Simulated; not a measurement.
# Pt4Sr2Cd8, PBE: a self-consistent calculation at fixed positions

Program: an electronic-structure code (development build), plane waves with its own PAW datasets. The cell is strained, with displaced atoms. It was generated, and needn't be a real material.

## Input

Lengths are in Å, energies in eV and positions fractional. Keys for the starting density, mixing and convergence are left out.

```yaml
crystal:
  lattice:
    - [8.425379, -0.009201, 0.005137]
    - [-0.009201, 8.401423, -0.039535]
    - [0.002796, -0.021516, 4.553019]
  atoms:
    - { symbol: Pt, position: [0.27752, 0.314256, 0.011859] }
    - { symbol: Pt, position: [0.181482, 0.773304, 0.507722] }
    - { symbol: Pt, position: [0.71493, 0.708407, 0.975434] }
    - { symbol: Pt, position: [0.786794, 0.23794, 0.503457] }
    - { symbol: Sr, position: [0.005767, 0.995402, 0.949891] }
    - { symbol: Sr, position: [0.500897, 0.478786, 0.50225] }
    - { symbol: Cd, position: [0.832574, 0.414012, 0.985777] }
    - { symbol: Cd, position: [0.115464, 0.371246, 0.500685] }
    - { symbol: Cd, position: [0.126779, 0.601457, 0.972068] }
    - { symbol: Cd, position: [0.901347, 0.637457, 0.51104] }
    - { symbol: Cd, position: [0.322685, 0.096694, 0.497988] }
    - { symbol: Cd, position: [0.580903, 0.145813, 0.014353] }
    - { symbol: Cd, position: [0.664977, 0.892254, 0.537962] }
    - { symbol: Cd, position: [0.402453, 0.846457, 0.969653] }
kpoints:
  mp_grid: { grid: [2, 2, 4], shift: [0.5, 0.0, 0.0] }
magnetization:
  spin_polarized: false
scf:
  occupations: { method: fermi_dirac }
  lower_state_search: "off"
hamiltonian:
  pseudopotentials: { kind: paw }
  xc: pbe
basis:
  ecutwfc: 420
```

## Result

- Free energy: -123221.3907 eV per cell, -8801.5279 eV per atom (its zero depends on the PAW datasets)
- Energy extrapolated to zero smearing: -123221.3164 eV per cell
- Valence electrons: 252
- k-points at the start of the run: 8
- Spin: not polarised

Electrons near each atom are the smooth valence density's integral over a sphere (radii in Å: Pt 1.40, Sr 1.40, Cd 1.40). The spheres may overlap, only waves up to 11 Å⁻¹ are summed, and the values aren't ionic charges.

| Atom | Electrons |
|---|---|
| Pt 1 | 16.96 |
| Pt 2 | 16.96 |
| Pt 3 | 16.98 |
| Pt 4 | 16.88 |
| Sr 5 | 7.99 |
| Sr 6 | 8.01 |
| Cd 7 | 18.87 |
| Cd 8 | 18.86 |
| Cd 9 | 18.91 |
| Cd 10 | 18.91 |
| Cd 11 | 18.73 |
| Cd 12 | 18.71 |
| Cd 13 | 18.79 |
| Cd 14 | 18.72 |

Long-wave Fourier components of the smooth valence density, as its integral over the cell times exp(-iG·r), in electrons:

| h k l | d, Å | Re | Im |
|---|---|---|---|
| 1 0 0 | 8.425 | 6.47 | -0.36 |
| 0 1 0 | 8.401 | -11.4 | 3.52 |
| 1 -1 0 | 5.955 | -44.8 | -9.26 |
| 1 1 0 | 5.943 | -52.8 | 4.31 |
| 0 0 1 | 4.553 | -0.71 | 15.3 |
| 2 0 0 | 4.213 | -39.5 | -9.01 |
| 0 2 0 | 4.201 | -27.9 | 6.25 |
| 0 1 -1 | 4.019 | -0.08 | 0.71 |
| 1 0 1 | 4.008 | -23.1 | 4.59 |
| 1 0 -1 | 4.003 | -16.1 | -0.27 |
| 0 1 1 | 3.987 | -22.2 | 3.09 |
| 2 -1 0 | 3.769 | -9.44 | -7.20 |
| 1 -2 0 | 3.763 | -3.37 | 2.59 |
| 2 1 0 | 3.763 | 14.7 | 7.55 |

This state isn't known to be the ground state.
